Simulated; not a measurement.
# O2S2La2Tl2, a composed functional: a self-consistent calculation at fixed positions

Program: an electronic-structure code (development build), plane waves with its own PAW datasets. The cell is a known structure type with other elements put in, at an estimated volume. It was generated, and needn't be a real material.

## Input

Lengths are in Å, energies in eV and positions fractional. Keys for the starting density, mixing and convergence are left out.

```yaml
crystal:
  lattice:
    - [4.290023, 0.0, 0.0]
    - [0.0, 4.290023, 0.0]
    - [0.0, 0.0, 9.143565]
  atoms:
    - { symbol: O, position: [0.25, 0.75, 0.0] }
    - { symbol: O, position: [0.75, 0.25, 0.0] }
    - { symbol: S, position: [0.25, 0.25, 0.661] }
    - { symbol: S, position: [0.75, 0.75, 0.339] }
    - { symbol: La, position: [0.25, 0.25, 0.1478] }
    - { symbol: La, position: [0.75, 0.75, 0.8522] }
    - { symbol: Tl, position: [0.25, 0.75, 0.5] }
    - { symbol: Tl, position: [0.75, 0.25, 0.5] }
kpoints:
  mp_grid: { grid: [3, 3, 1], shift: [0, 0, 0] }
magnetization:
  spin_polarized: false
scf:
  occupations: { method: fermi_dirac }
hamiltonian:
  pseudopotentials: { kind: paw }
  xc: { exchange: pbe, correlation: pbe, exx: { coeff: 0.264 } }
basis:
  ecutwfc: 420
```

## Result

The hybrid ran on the mesh above. Its free energy and density were then corrected to a 4×4×2 mesh, by adding the change that a PBE run showed between the two meshes.

- Free energy: -38342.5895 eV per cell, -4792.8237 eV per atom (its zero depends on the PAW datasets)
- Valence electrons: 72
- k-points at the start of the run: 3
- Spin: not polarised

Electrons near each atom are the smooth valence density's integral over a sphere (radii in Å: O 0.95, S 1.32, La 1.40, Tl 1.40). The spheres may overlap, only waves up to 11 Å⁻¹ are summed, and the values aren't ionic charges.

| Atom | Electrons |
|---|---|
| O 1 | 5.64 |
| O 2 | 5.64 |
| S 3 | 5.48 |
| S 4 | 5.48 |
| La 5 | 8.02 |
| La 6 | 8.02 |
| Tl 7 | 11.60 |
| Tl 8 | 11.60 |

Long-wave Fourier components of the smooth valence density, as its integral over the cell times exp(-iG·r), in electrons:

| h k l | d, Å | Re | Im |
|---|---|---|---|
| 0 0 1 | 9.144 | -6.50 | 0.00 |
| 0 0 2 | 4.572 | 22.8 | 0.00 |
| 0 1 1 | 3.884 | -2.56 | 0.00 |
| 0 1 -1 | 3.884 | 2.56 | 0.00 |
| 1 0 1 | 3.884 | -2.56 | 0.00 |
| 1 0 -1 | 3.884 | 2.56 | 0.00 |
| 0 1 2 | 3.128 | -13.3 | 0.00 |
| 0 1 -2 | 3.128 | 13.3 | 0.00 |
| 1 0 2 | 3.128 | -13.3 | 0.00 |
| 1 0 -2 | 3.128 | 13.3 | 0.00 |
| 0 0 3 | 3.048 | -7.09 | 0.00 |
| 1 1 0 | 3.034 | 9.85 | 0.00 |
| 1 -1 0 | 3.034 | -9.85 | 0.00 |
| 1 1 1 | 2.879 | -6.16 | 0.00 |

This state isn't known to be the ground state.
